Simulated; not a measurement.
# GaMn3C, PBE0: a self-consistent calculation at fixed positions

Program: an electronic-structure code (development build), plane waves with its own PAW datasets. The cell is strained, with displaced atoms. It was generated, and needn't be a real material.

## Input

Lengths are in Å, energies in eV and positions fractional. Keys for the starting density, mixing and convergence are left out.

```yaml
crystal:
  lattice:
    - [3.955505, -0.007712, -0.032403]
    - [-0.007712, 4.060265, -0.07447]
    - [-0.032403, -0.07447, 3.901048]
  atoms:
    - { symbol: Ga, position: [0.968385, 0.996492, 0.0403] }
    - { symbol: Mn, position: [0.006483, 0.513596, 0.480472] }
    - { symbol: Mn, position: [0.492894, 0.958653, 0.497909] }
    - { symbol: Mn, position: [0.512093, 0.527147, 0.995571] }
    - { symbol: C, position: [0.536152, 0.490504, 0.485437] }
kpoints:
  mp_grid: { grid: [3, 3, 3], shift: [0, 0, 0] }
magnetization:
  spin_polarized: false
scf:
  occupations: { method: fermi_dirac }
hamiltonian:
  pseudopotentials: { kind: paw }
  xc: pbe0
basis:
  ecutwfc: 420
```

## Result

The hybrid ran on the mesh above. Its free energy and density were then corrected to a 5×5×5 mesh, by adding the change that a PBE run showed between the two meshes.

- Free energy: -15722.6425 eV per cell, -3144.5285 eV per atom (its zero depends on the PAW datasets)
- Valence electrons: 62
- k-points at the start of the run: 14
- Spin: not polarised

Electrons near each atom are the smooth valence density's integral over a sphere (radii in Å: Ga 1.40, Mn 1.40, C 1.06). The spheres may overlap, only waves up to 11 Å⁻¹ are summed, and the values aren't ionic charges.

| Atom | Electrons |
|---|---|
| Ga 1 | 11.99 |
| Mn 2 | 14.93 |
| Mn 3 | 14.84 |
| Mn 4 | 14.94 |
| C 5 | 4.14 |

Long-wave Fourier components of the smooth valence density, as its integral over the cell times exp(-iG·r), in electrons:

| h k l | d, Å | Re | Im |
|---|---|---|---|
| 0 1 0 | 4.058 | -4.83 | 6.32 |
| 1 0 0 | 3.955 | -4.68 | 2.59 |
| 0 0 1 | 3.899 | -4.76 | -4.15 |
| 0 1 -1 | 2.866 | 0.90 | -0.27 |
| 1 -1 0 | 2.838 | 0.90 | 3.62 |
| 1 1 0 | 2.826 | 0.93 | -2.71 |
| 1 0 -1 | 2.800 | 0.11 | 6.10 |
| 0 1 1 | 2.760 | 1.11 | -2.60 |
| 1 0 1 | 2.754 | 0.91 | -0.53 |
| 1 1 -1 | 2.331 | 30.1 | 2.02 |
| 1 -1 1 | 2.311 | 31.3 | 0.45 |
| 1 -1 -1 | 2.279 | 30.4 | 1.74 |
| 1 1 1 | 2.248 | 30.3 | 0.68 |
| 0 2 0 | 2.029 | 29.4 | 0.48 |

This state isn't known to be the ground state.
